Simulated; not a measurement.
# Sr2NBr, LDA: a self-consistent calculation at fixed positions

Program: an electronic-structure code (development build), plane waves with its own PAW datasets. The cell is a slab in vacuum. It was generated, and needn't be a real material.

## Input

Lengths are in Å, energies in eV and positions fractional. Keys for the starting density, mixing and convergence are left out.

```yaml
crystal:
  lattice:
    - [3.858399, 0.0, 0.0]
    - [1.861223, -7.308123, 0.0]
    - [0.0, 0.0, 11.035107]
  atoms:
    - { symbol: Sr, position: [0.398659, 0.329374, 0.104359] }
    - { symbol: Sr, position: [0.187058, 0.724868, 0.266498] }
    - { symbol: "N", position: [0.783659, 0.541385, 0.186906] }
    - { symbol: Br, position: [0.051709, 0.004995, 0.035377] }
kpoints:
  mp_grid: { grid: [5, 3, 1], shift: [0.0, 0.5, 0.0] }
magnetization:
  spin_polarized: false
scf:
  occupations: { method: fermi_dirac }
  lower_state_search: "off"
hamiltonian:
  pseudopotentials: { kind: paw }
  xc: lda
basis:
  ecutwfc: 420
```

## Result

- Free energy: -9958.8981 eV per cell, -2489.7245 eV per atom (its zero depends on the PAW datasets)
- Energy extrapolated to zero smearing: -9958.8865 eV per cell
- Valence electrons: 32
- k-points at the start of the run: 8
- Spin: not polarised

Electrons near each atom are the smooth valence density's integral over a sphere (radii in Å: Sr 1.40, N 1.02, Br 1.40). The spheres may overlap, only waves up to 11 Å⁻¹ are summed, and the values aren't ionic charges.

| Atom | Electrons |
|---|---|
| Sr 1 | 8.03 |
| Sr 2 | 8.10 |
| N 3 | 4.55 |
| Br 4 | 6.05 |

Long-wave Fourier components of the smooth valence density, as its integral over the cell times exp(-iG·r), in electrons:

| h k l | d, Å | Re | Im |
|---|---|---|---|
| 0 0 1 | 11.035 | 14.9 | -20.9 |
| 0 1 0 | 7.308 | -4.04 | 2.04 |
| 0 1 1 | 6.093 | 5.70 | 1.07 |
| 0 1 -1 | 6.093 | -3.47 | -12.6 |
| 0 0 2 | 5.518 | -3.94 | -11.7 |
| 0 1 2 | 4.404 | 1.56 | -4.98 |
| 0 1 -2 | 4.404 | 13.9 | -12.7 |
| 1 0 0 | 3.739 | 2.36 | -5.79 |
| 1 1 0 | 3.722 | 5.92 | 3.41 |
| 0 0 3 | 3.678 | -1.16 | -0.81 |
| 0 2 0 | 3.654 | -1.05 | 0.64 |
| 1 0 1 | 3.541 | -3.57 | -2.73 |
| 1 0 -1 | 3.541 | 3.71 | -0.64 |
| 1 1 1 | 3.527 | 4.10 | -1.97 |

This state isn't known to be the ground state.
